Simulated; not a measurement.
# NaCrSe2, CAM-B3LYP: a self-consistent calculation at fixed positions

Program: an electronic-structure code (development build), plane waves with its own PAW datasets. The cell is a known structure type with other elements put in, at an estimated volume. It was generated, and needn't be a real material.

## Input

Lengths are in Å, energies in eV and positions fractional. Keys for the starting density, mixing and convergence are left out.

```yaml
crystal:
  lattice:
    - [1.860209, 3.221975, 0.0]
    - [-1.860209, 3.221975, 0.0]
    - [0.0, -2.14798, 6.800804]
  atoms:
    - { symbol: Na, position: [0.5, 0.5, 0.5], spin: 0.0 }
    - { symbol: Cr, position: [0.0, 0.0, 0.0], spin: 3.0 }
    - { symbol: Se, position: [0.2662, 0.2662, 0.7986], spin: 0.0 }
    - { symbol: Se, position: [0.7338, 0.7338, 0.2014], spin: 0.0 }
kpoints:
  mp_grid: { grid: [3, 3, 2], shift: [0, 0, 0] }
magnetization:
  spin_polarized: true
scf:
  occupations: { method: gaussian, width: 0.0133 }
hamiltonian:
  pseudopotentials: { kind: paw }
  xc: cam_b3lyp
basis:
  ecutwfc: 420
```

## Result

The hybrid ran on the mesh above. Its free energy and density were then corrected to a 6×6×3 mesh, by adding the change that a BLYP run showed between the two meshes.

- Free energy: -15841.1614 eV per cell, -3960.2904 eV per atom (its zero depends on the PAW datasets)
- Valence electrons: 55
- k-points at the start of the run: 8
- Spin: collinear
- Total spin moment of the cell: about 3.0 μB

Electrons near each atom are the smooth valence density's integral over a sphere (radii in Å: Na 1.40, Cr 1.40, Se 1.40). The spheres may overlap, only waves up to 11 Å⁻¹ are summed, and the values aren't ionic charges. The spin moments are the program's own, from other spheres that don't overlap.

| Atom | Electrons | Spin moment, μB |
|---|---|---|
| Na 1 | 8.28 | -0.01 |
| Cr 2 | 13.21 | 3.00 |
| Se 3 | 15.20 | -0.10 |
| Se 4 | 15.20 | -0.10 |

Long-wave Fourier components of the smooth valence density, as its integral over the cell times exp(-iG·r), in electrons:

| h k l | d, Å | Re | Im |
|---|---|---|---|
| 0 0 1 | 6.801 | 13.3 | 0.00 |
| 0 0 2 | 3.400 | -2.40 | 0.00 |
| 0 1 0 | 3.183 | 0.57 | 0.00 |
| 1 0 0 | 3.183 | 0.57 | 0.00 |
| 1 1 -1 | 3.183 | 0.57 | 0.00 |
| 1 1 0 | 3.072 | -5.65 | 0.00 |
| 0 1 -1 | 3.072 | -5.65 | 0.00 |
| 1 0 -1 | 3.072 | -5.65 | 0.00 |
| 0 1 1 | 2.724 | 33.9 | 0.00 |
| 1 0 1 | 2.724 | 33.9 | 0.00 |
| 1 1 -2 | 2.724 | 33.9 | 0.00 |
| 0 1 -2 | 2.529 | -7.33 | 0.00 |
| 1 0 -2 | 2.529 | -7.33 | 0.00 |
| 1 1 1 | 2.529 | -7.32 | 0.00 |

This state isn't known to be the ground state.
